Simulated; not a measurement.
# NdZr2Sb3, PBE: a self-consistent calculation at fixed positions

Program: an electronic-structure code (development build), plane waves with its own PAW datasets. The cell is a known structure type with other elements put in, at an estimated volume. It was generated, and needn't be a real material.

## Input

Lengths are in Å, energies in eV and positions fractional. Keys for the starting density, mixing and convergence are left out.

```yaml
crystal:
  lattice:
    - [4.116259, 0.0, 0.0]
    - [0.0, 4.116259, 0.0]
    - [0.0, 0.0, 9.085248]
  atoms:
    - { symbol: Nd, position: [0.0, 0.0, 0.0] }
    - { symbol: Zr, position: [0.0, 0.5, 0.7365] }
    - { symbol: Zr, position: [0.5, 0.0, 0.2635] }
    - { symbol: Sb, position: [0.5, 0.5, 0.0] }
    - { symbol: Sb, position: [0.0, 0.5, 0.3835] }
    - { symbol: Sb, position: [0.5, 0.0, 0.6165] }
kpoints:
  mp_grid: { grid: [5, 5, 2], shift: [0.0, 0.0, 0.5] }
magnetization:
  spin_polarized: false
scf:
  occupations: { method: gaussian, width: 0.057 }
  lower_state_search: "off"
hamiltonian:
  pseudopotentials: { kind: paw }
  xc: pbe
basis:
  ecutwfc: 420
```

## Result

- Free energy: -35152.7921 eV per cell, -5858.7987 eV per atom (its zero depends on the PAW datasets)
- Energy extrapolated to zero smearing: -35152.7696 eV per cell
- Valence electrons: 83
- k-points at the start of the run: 6
- Spin: not polarised

Electrons near each atom are the smooth valence density's integral over a sphere (radii in Å: Nd 1.40, Zr 1.40, Sb 1.40). The spheres may overlap, only waves up to 11 Å⁻¹ are summed, and the values aren't ionic charges.

| Atom | Electrons |
|---|---|
| Nd 1 | 11.83 |
| Zr 2 | 9.95 |
| Zr 3 | 9.95 |
| Sb 4 | 13.41 |
| Sb 5 | 13.09 |
| Sb 6 | 13.09 |

Long-wave Fourier components of the smooth valence density, as its integral over the cell times exp(-iG·r), in electrons:

| h k l | d, Å | Re | Im |
|---|---|---|---|
| 0 0 1 | 9.085 | 4.02 | 0.00 |
| 0 0 2 | 4.543 | 7.12 | 0.00 |
| 0 1 0 | 4.116 | -1.98 | 0.00 |
| 1 0 0 | 4.116 | -1.98 | 0.00 |
| 0 1 1 | 3.749 | -2.12 | -0.71 |
| 0 1 -1 | 3.749 | -2.12 | 0.71 |
| 1 0 1 | 3.749 | -2.12 | 0.71 |
| 1 0 -1 | 3.749 | -2.12 | -0.71 |
| 0 1 2 | 3.050 | -2.40 | -16.0 |
| 0 1 -2 | 3.050 | -2.40 | 16.0 |
| 1 0 2 | 3.050 | -2.40 | 16.0 |
| 1 0 -2 | 3.050 | -2.40 | -16.0 |
| 0 0 3 | 3.028 | 29.2 | 0.00 |
| 1 1 0 | 2.911 | -13.7 | 0.00 |

This state isn't known to be the ground state.
